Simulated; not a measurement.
# Pt2Sb2, PBEsol: a self-consistent calculation at fixed positions

Program: an electronic-structure code (development build), plane waves with its own PAW datasets. The cell is strained, with displaced atoms. It was generated, and needn't be a real material.

## Input

Lengths are in Å, energies in eV and positions fractional. Keys for the starting density, mixing and convergence are left out.

```yaml
crystal:
  lattice:
    - [2.070081, 3.556687, -0.006645]
    - [-2.063737, 3.553024, 0.025246]
    - [-0.042253, 0.014229, 5.534942]
  atoms:
    - { symbol: Pt, position: [0.002418, 0.989741, 0.995948] }
    - { symbol: Pt, position: [0.011296, 0.000212, 0.50826] }
    - { symbol: Sb, position: [0.342246, 0.312474, 0.255185] }
    - { symbol: Sb, position: [0.67625, 0.660682, 0.751808] }
kpoints:
  mp_grid: { grid: [5, 5, 3], shift: [0.5, 0.0, 0.0] }
magnetization:
  spin_polarized: false
scf:
  occupations: { method: fermi_dirac }
  lower_state_search: "off"
hamiltonian:
  pseudopotentials: { kind: paw }
  xc: pbesol
basis:
  ecutwfc: 420
```

## Result

- Free energy: -37585.4690 eV per cell, -9396.3673 eV per atom (its zero depends on the PAW datasets)
- Energy extrapolated to zero smearing: -37585.4425 eV per cell
- Valence electrons: 66
- k-points at the start of the run: 38
- Spin: not polarised

Electrons near each atom are the smooth valence density's integral over a sphere (radii in Å: Pt 1.40, Sb 1.40). The spheres may overlap, only waves up to 11 Å⁻¹ are summed, and the values aren't ionic charges.

| Atom | Electrons |
|---|---|
| Pt 1 | 17.15 |
| Pt 2 | 17.17 |
| Sb 3 | 13.16 |
| Sb 4 | 13.20 |

Long-wave Fourier components of the smooth valence density, as its integral over the cell times exp(-iG·r), in electrons:

| h k l | d, Å | Re | Im |
|---|---|---|---|
| 0 0 1 | 5.534 | -0.25 | 1.19 |
| 1 0 0 | 3.576 | 14.9 | -0.50 |
| 0 1 0 | 3.571 | 15.7 | 0.00 |
| 1 1 0 | 3.555 | 14.0 | -0.57 |
| 0 1 1 | 3.022 | -15.7 | 0.60 |
| 1 0 -1 | 3.018 | 15.5 | -0.79 |
| 1 1 1 | 2.998 | 15.0 | 2.23 |
| 1 0 1 | 2.989 | -15.0 | 2.66 |
| 1 1 -1 | 2.984 | -14.7 | -0.22 |
| 0 1 -1 | 2.979 | 15.6 | 1.54 |
| 0 0 2 | 2.767 | 3.62 | 0.20 |
| 0 1 2 | 2.204 | 21.1 | 0.32 |
| 1 0 -2 | 2.200 | 21.1 | -0.34 |
| 1 1 2 | 2.189 | 21.4 | -0.68 |

This state isn't known to be the ground state.
